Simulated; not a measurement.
# Os4Hf4, r2SCAN +U: a self-consistent calculation at fixed positions

Program: an electronic-structure code (development build), plane waves with its own PAW datasets. The cell is strained, with displaced atoms. It was generated, and needn't be a real material.

## Input

Lengths are in Å, energies in eV and positions fractional. Keys for the starting density, mixing and convergence are left out.

```yaml
crystal:
  lattice:
    - [3.295651, 3.23987, -3.255434]
    - [-3.321525, 3.266935, 3.256625]
    - [3.272546, -0.012342, 3.219987]
  atoms:
    - { symbol: Os, position: [0.25099, 0.247834, 0.496696] }
    - { symbol: Os, position: [0.747639, 0.747614, 0.505847] }
    - { symbol: Os, position: [0.495746, 0.995325, 0.005168] }
    - { symbol: Os, position: [0.001698, 0.50947, 0.001662] }
    - { symbol: Hf, position: [0.997041, 0.003177, 0.993999] }
    - { symbol: Hf, position: [0.50047, 0.501655, 0.993918] }
    - { symbol: Hf, position: [0.749061, 0.259133, 0.506686] }
    - { symbol: Hf, position: [0.247752, 0.751825, 0.491168] }
kpoints:
  mp_grid: { grid: [4, 4, 4], shift: [0.0, 0.5, 0.0] }
magnetization:
  spin_polarized: false
scf:
  occupations: { method: fermi_dirac }
  lower_state_search: "off"
hamiltonian:
  pseudopotentials: { kind: paw }
  xc: r2scan
  hubbard:
    projectors: all-electron-ortho-atomic
    sites: [{ species: Os, l: d, u_eff: 3.4 }]
basis:
  ecutwfc: 500
```

## Result

- Free energy: -108516.2382 eV per cell, -13564.5298 eV per atom (its zero depends on the PAW datasets)
- Energy extrapolated to zero smearing: -108516.2226 eV per cell
- Valence electrons: 168
- k-points at the start of the run: 32
- Spin: not polarised

Electrons near each atom are the smooth valence density's integral over a sphere (radii in Å: Os 1.40, Hf 1.40). The spheres may overlap, only waves up to 11 Å⁻¹ are summed, and the values aren't ionic charges.

| Atom | Electrons |
|---|---|
| Os 1 | 14.99 |
| Os 2 | 15.00 |
| Os 3 | 14.99 |
| Os 4 | 15.01 |
| Hf 5 | 24.10 |
| Hf 6 | 24.12 |
| Hf 7 | 24.09 |
| Hf 8 | 24.13 |

Eigenvalues of the Hubbard occupation matrices (for one spin):

- Os 1 5d: 0.52 0.53 0.84 0.84 0.84
- Os 2 5d: 0.52 0.53 0.84 0.84 0.84
- Os 3 5d: 0.52 0.53 0.84 0.84 0.84
- Os 4 5d: 0.52 0.53 0.84 0.84 0.84

Long-wave Fourier components of the smooth valence density, as its integral over the cell times exp(-iG·r), in electrons:

| h k l | d, Å | Re | Im |
|---|---|---|---|
| 0 1 0 | 5.343 | -1.04 | 1.02 |
| 1 0 0 | 5.314 | -0.10 | -0.02 |
| 1 -1 0 | 4.641 | 0.05 | -1.76 |
| 0 0 1 | 4.590 | 0.02 | 1.00 |
| 0 1 -1 | 3.505 | -0.38 | 1.06 |
| 1 0 1 | 3.482 | -2.42 | 0.22 |
| 1 0 -1 | 3.465 | 2.56 | -0.18 |
| 0 1 1 | 3.459 | 2.15 | 0.43 |
| 1 -1 1 | 3.290 | 33.5 | 4.49 |
| 1 1 0 | 3.253 | 33.6 | -1.40 |
| 1 -1 -1 | 3.238 | 33.4 | -0.02 |
| 1 -2 0 | 2.801 | 1.47 | 1.98 |
| 2 -1 0 | 2.788 | 0.12 | 0.78 |
| 0 2 0 | 2.671 | 0.03 | 0.29 |

This state isn't known to be the ground state.
